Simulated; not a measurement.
# Al4O6, PBE: a self-consistent calculation at fixed positions

Program: an electronic-structure code (development build), plane waves with its own PAW datasets. The cell is strained, with displaced atoms. It was generated, and needn't be a real material.

## Input

Lengths are in Å, energies in eV and positions fractional. Keys for the starting density, mixing and convergence are left out.

```yaml
crystal:
  lattice:
    - [2.306082, 4.134552, -0.008332]
    - [-2.391641, 4.183949, -0.033927]
    - [0.051817, -2.795042, 4.383939]
  atoms:
    - { symbol: Al, position: [0.361207, 0.336054, 0.053517] }
    - { symbol: Al, position: [0.136851, 0.149378, 0.448443] }
    - { symbol: Al, position: [0.657149, 0.660324, 0.951319] }
    - { symbol: Al, position: [0.849541, 0.853066, 0.556516] }
    - { symbol: O, position: [0.947085, 0.551178, 0.737814] }
    - { symbol: O, position: [0.256697, 0.927346, 0.743786] }
    - { symbol: O, position: [0.545865, 0.240175, 0.751617] }
    - { symbol: O, position: [0.050779, 0.430887, 0.2358] }
    - { symbol: O, position: [0.755511, 0.055255, 0.268227] }
    - { symbol: O, position: [0.452978, 0.76454, 0.274866] }
kpoints:
  mp_grid: { grid: [5, 5, 4], shift: [0.0, 0.0, 0.0] }
magnetization:
  spin_polarized: false
scf:
  occupations: { method: fermi_dirac }
  lower_state_search: "off"
hamiltonian:
  pseudopotentials: { kind: paw }
  xc: pbe
basis:
  ecutwfc: 420
```

## Result

- Free energy: -5569.0226 eV per cell, -556.9023 eV per atom (its zero depends on the PAW datasets)
- Energy extrapolated to zero smearing: -5569.0226 eV per cell
- Valence electrons: 48
- k-points at the start of the run: 51
- Spin: not polarised

Electrons near each atom are the smooth valence density's integral over a sphere (radii in Å: Al 1.40, O 0.95). The spheres may overlap, only waves up to 11 Å⁻¹ are summed, and the values aren't ionic charges.

| Atom | Electrons |
|---|---|
| Al 1 | 3.69 |
| Al 2 | 4.24 |
| Al 3 | 3.71 |
| Al 4 | 4.16 |
| O 5 | 5.92 |
| O 6 | 5.92 |
| O 7 | 5.91 |
| O 8 | 5.89 |
| O 9 | 5.95 |
| O 10 | 5.91 |

Long-wave Fourier components of the smooth valence density, as its integral over the cell times exp(-iG·r), in electrons:

| h k l | d, Å | Re | Im |
|---|---|---|---|
| 0 0 1 | 4.370 | -1.54 | 0.11 |
| 1 1 -1 | 3.975 | 0.46 | 0.27 |
| 0 1 0 | 3.920 | 0.86 | -0.04 |
| 1 0 0 | 3.878 | -0.12 | 0.12 |
| 0 1 -1 | 3.515 | -3.96 | -0.51 |
| 1 1 0 | 3.495 | -4.88 | -0.60 |
| 1 0 -1 | 3.441 | -3.99 | 0.06 |
| 1 1 -2 | 2.587 | 2.68 | -1.53 |
| 1 0 1 | 2.554 | 3.23 | -0.70 |
| 0 1 1 | 2.549 | 0.71 | -1.29 |
| 1 2 -1 | 2.409 | -10.0 | -0.82 |
| 2 1 -1 | 2.366 | -10.4 | -0.48 |
| 1 -1 0 | 2.348 | -11.1 | 0.51 |
| 0 1 -2 | 2.227 | 0.25 | -1.57 |

This state isn't known to be the ground state.
